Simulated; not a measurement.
# Os3Tb3Ga9, PBE: a self-consistent calculation at fixed positions

Program: an electronic-structure code (development build), plane waves with its own PAW datasets. The cell is disordered. It was generated, and needn't be a real material.

## Input

Lengths are in Å, energies in eV and positions fractional. Keys for the starting density, mixing and convergence are left out.

```yaml
crystal:
  lattice:
    - [6.358255, -0.096107, -0.815776]
    - [0.502772, 6.667039, -0.363078]
    - [1.537455, 0.505565, 6.097145]
  atoms:
    - { symbol: Os, position: [0.807722, 0.683324, 0.678657] }
    - { symbol: Os, position: [0.907104, 0.293958, 0.68969] }
    - { symbol: Os, position: [0.869566, 0.926198, 0.332651] }
    - { symbol: Tb, position: [0.453563, 0.231481, 0.729094] }
    - { symbol: Tb, position: [0.145981, 0.838828, 0.88878] }
    - { symbol: Tb, position: [0.209659, 0.555502, 0.433173] }
    - { symbol: Ga, position: [0.048748, 0.446775, 0.014298] }
    - { symbol: Ga, position: [0.756869, 0.052412, 0.976322] }
    - { symbol: Ga, position: [0.439065, 0.540046, 0.019362] }
    - { symbol: Ga, position: [0.478584, 0.848313, 0.557578] }
    - { symbol: Ga, position: [0.551573, 0.160483, 0.293254] }
    - { symbol: Ga, position: [0.234059, 0.15641, 0.132779] }
    - { symbol: Ga, position: [0.432495, 0.851662, 0.19001] }
    - { symbol: Ga, position: [0.760545, 0.683479, 0.07998] }
    - { symbol: Ga, position: [0.171864, 0.053266, 0.496305] }
kpoints:
  mp_grid: { grid: [3, 3, 3], shift: [0.5, 0.0, 0.0] }
magnetization:
  spin_polarized: false
scf:
  occupations: { method: fermi_dirac }
  lower_state_search: "off"
hamiltonian:
  pseudopotentials: { kind: paw }
  xc: pbe
basis:
  ecutwfc: 420
```

## Result

- Free energy: -98012.1867 eV per cell, -6534.1458 eV per atom (its zero depends on the PAW datasets)
- Energy extrapolated to zero smearing: -98011.0020 eV per cell
- Valence electrons: 222
- k-points at the start of the run: 14
- Spin: not polarised

Electrons near each atom are the smooth valence density's integral over a sphere (radii in Å: Os 1.40, Tb 1.40, Ga 1.40). The spheres may overlap, only waves up to 11 Å⁻¹ are summed, and the values aren't ionic charges.

| Atom | Electrons |
|---|---|
| Os 1 | 14.82 |
| Os 2 | 14.78 |
| Os 3 | 14.88 |
| Tb 4 | 17.09 |
| Tb 5 | 17.15 |
| Tb 6 | 17.00 |
| Ga 7 | 12.31 |
| Ga 8 | 12.47 |
| Ga 9 | 12.33 |
| Ga 10 | 12.55 |
| Ga 11 | 12.52 |
| Ga 12 | 12.54 |
| Ga 13 | 12.70 |
| Ga 14 | 12.62 |
| Ga 15 | 12.63 |

Long-wave Fourier components of the smooth valence density, as its integral over the cell times exp(-iG·r), in electrons:

| h k l | d, Å | Re | Im |
|---|---|---|---|
| 0 1 0 | 6.676 | 20.0 | 10.4 |
| 1 0 0 | 6.355 | -0.61 | -12.3 |
| 0 0 1 | 6.260 | 8.93 | 0.32 |
| 1 1 0 | 4.751 | -17.9 | 9.65 |
| 1 0 1 | 4.740 | -7.07 | 17.6 |
| 0 1 1 | 4.656 | -0.06 | -10.1 |
| 0 1 -1 | 4.482 | -18.0 | 15.8 |
| 1 -1 0 | 4.468 | -1.31 | -0.54 |
| 1 0 -1 | 4.224 | 10.1 | -3.93 |
| 1 1 1 | 4.009 | 12.7 | 7.49 |
| 1 -1 1 | 3.735 | 25.8 | -7.26 |
| 1 1 -1 | 3.594 | -2.73 | -5.15 |
| 1 -1 -1 | 3.545 | -11.9 | 4.16 |
| 0 2 0 | 3.338 | -6.69 | -10.8 |

This state isn't known to be the ground state.
